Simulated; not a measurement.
# ThAs, r2SCANh: a self-consistent calculation at fixed positions

Program: an electronic-structure code (development build), plane waves with its own PAW datasets. The cell is a known structure type with other elements put in, at an estimated volume. It was generated, and needn't be a real material.

## Input

Lengths are in Å, energies in eV and positions fractional. Keys for the starting density, mixing and convergence are left out.

```yaml
crystal:
  lattice:
    - [0.0, 2.966372, 2.966372]
    - [2.966372, 0.0, 2.966372]
    - [2.966372, 2.966372, 0.0]
  atoms:
    - { symbol: Th, position: [0.0, 0.0, 0.0] }
    - { symbol: As, position: [0.5, 0.5, 0.5] }
kpoints:
  mp_grid: { grid: [3, 3, 3], shift: [0, 0, 0] }
magnetization:
  spin_polarized: false
scf:
  occupations: { method: fermi_dirac }
hamiltonian:
  pseudopotentials: { kind: paw }
  xc: r2scanh
basis:
  ecutwfc: 500
```

## Result

The hybrid ran on the mesh above. Its free energy and density were then corrected to a 5×5×5 mesh, by adding the change that an r2SCAN run showed between the two meshes.

- Free energy: -18110.6770 eV per cell, -9055.3385 eV per atom (its zero depends on the PAW datasets)
- Valence electrons: 27
- k-points at the start of the run: 4
- Spin: not polarised

Electrons near each atom are the smooth valence density's integral over a sphere (radii in Å: Th 1.40, As 1.40). The spheres may overlap, only waves up to 11 Å⁻¹ are summed, and the values aren't ionic charges.

| Atom | Electrons |
|---|---|
| Th 1 | 8.49 |
| As 2 | 14.45 |

Long-wave Fourier components of the smooth valence density, as its integral over the cell times exp(-iG·r), in electrons:

| h k l | d, Å | Re | Im |
|---|---|---|---|
| 0 0 1 | 3.425 | -6.21 | 0.00 |
| 0 1 0 | 3.425 | -6.21 | 0.00 |
| 1 0 0 | 3.425 | -6.21 | 0.00 |
| 1 1 1 | 3.425 | -6.21 | 0.00 |
| 0 1 1 | 2.966 | 13.7 | 0.00 |
| 1 0 1 | 2.966 | 13.7 | 0.00 |
| 1 1 0 | 2.966 | 13.7 | 0.00 |
| 0 1 -1 | 2.098 | 8.77 | 0.00 |
| 1 0 -1 | 2.098 | 8.77 | 0.00 |
| 1 1 2 | 2.098 | 8.77 | 0.00 |
| 1 2 1 | 2.098 | 8.77 | 0.00 |
| 1 -1 0 | 2.098 | 8.77 | 0.00 |
| 2 1 1 | 2.098 | 8.77 | 0.00 |
| 0 1 2 | 1.789 | -5.77 | 0.00 |

This state isn't known to be the ground state.
